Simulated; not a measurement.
# Ge2In2, r2SCAN with spin-orbit coupling: a self-consistent calculation at fixed positions

Program: an electronic-structure code (development build), plane waves with its own PAW datasets. The cell is a known structure type with other elements put in, then strained and with its atoms displaced. It was generated, and needn't be a real material.

## Input

Lengths are in Å, energies in eV and positions fractional. Keys for the starting density, mixing and convergence are left out.

```yaml
crystal:
  lattice:
    - [4.29656, 5.419476, 0.096199]
    - [4.149543, -5.301466, 0.036182]
    - [-0.121168, -0.044096, -7.654504]
  atoms:
    - { symbol: Ge, position: [0.420043, 0.608639, 0.754645] }
    - { symbol: Ge, position: [0.612889, 0.417735, 0.249594] }
    - { symbol: In, position: [0.142776, 0.848044, 0.756513] }
    - { symbol: In, position: [0.848361, 0.153746, 0.235193] }
kpoints:
  mp_grid: { grid: [3, 3, 3], shift: [0.0, 0.5, 0.0] }
magnetization:
  noncollinear: true
  spin_orbit: true
scf:
  occupations: { method: fermi_dirac }
hamiltonian:
  pseudopotentials: { kind: paw_fr }
  xc: r2scan
basis:
  ecutwfc: 500
```

## Result

- Free energy: -19796.5708 eV per cell, -4949.1427 eV per atom (its zero depends on the PAW datasets)
- Energy extrapolated to zero smearing: -19796.4292 eV per cell
- Valence electrons: 54
- k-points at the start of the run: 14
- Spin: spinor wavefunctions, with every site's spin moment under 0.01 μB

Electrons near each atom are the smooth valence density's integral over a sphere (radii in Å: Ge 1.40, In 1.40). The spheres may overlap, only waves up to 11 Å⁻¹ are summed, and the values aren't ionic charges.

| Atom | Electrons |
|---|---|
| Ge 1 | 12.40 |
| Ge 2 | 12.43 |
| In 3 | 11.24 |
| In 4 | 11.27 |

Long-wave Fourier components of the smooth valence density, as its integral over the cell times exp(-iG·r), in electrons:

| h k l | d, Å | Re | Im |
|---|---|---|---|
| 0 0 1 | 7.651 | 1.99 | 0.02 |
| 1 0 0 | 6.721 | -7.30 | 2.58 |
| 0 1 0 | 6.544 | -8.05 | 1.67 |
| 1 -1 0 | 5.359 | 2.26 | -0.41 |
| 1 0 -1 | 5.131 | -29.6 | 1.23 |
| 0 1 -1 | 5.017 | 30.6 | -1.48 |
| 1 0 1 | 4.972 | 30.2 | -0.61 |
| 0 1 1 | 4.930 | -29.5 | 1.00 |
| 1 -1 -1 | 4.412 | 2.70 | -0.30 |
| 1 -1 1 | 4.367 | -3.24 | 1.78 |
| 1 1 0 | 4.220 | 41.2 | -3.74 |
| 0 0 2 | 3.826 | -39.5 | -0.36 |
| 1 1 -1 | 3.745 | 2.29 | -0.10 |
| 1 1 1 | 3.647 | 0.75 | 0.01 |

A later search on this cell and these settings reached a state 227 meV per atom lower, so the state above isn't the ground state.
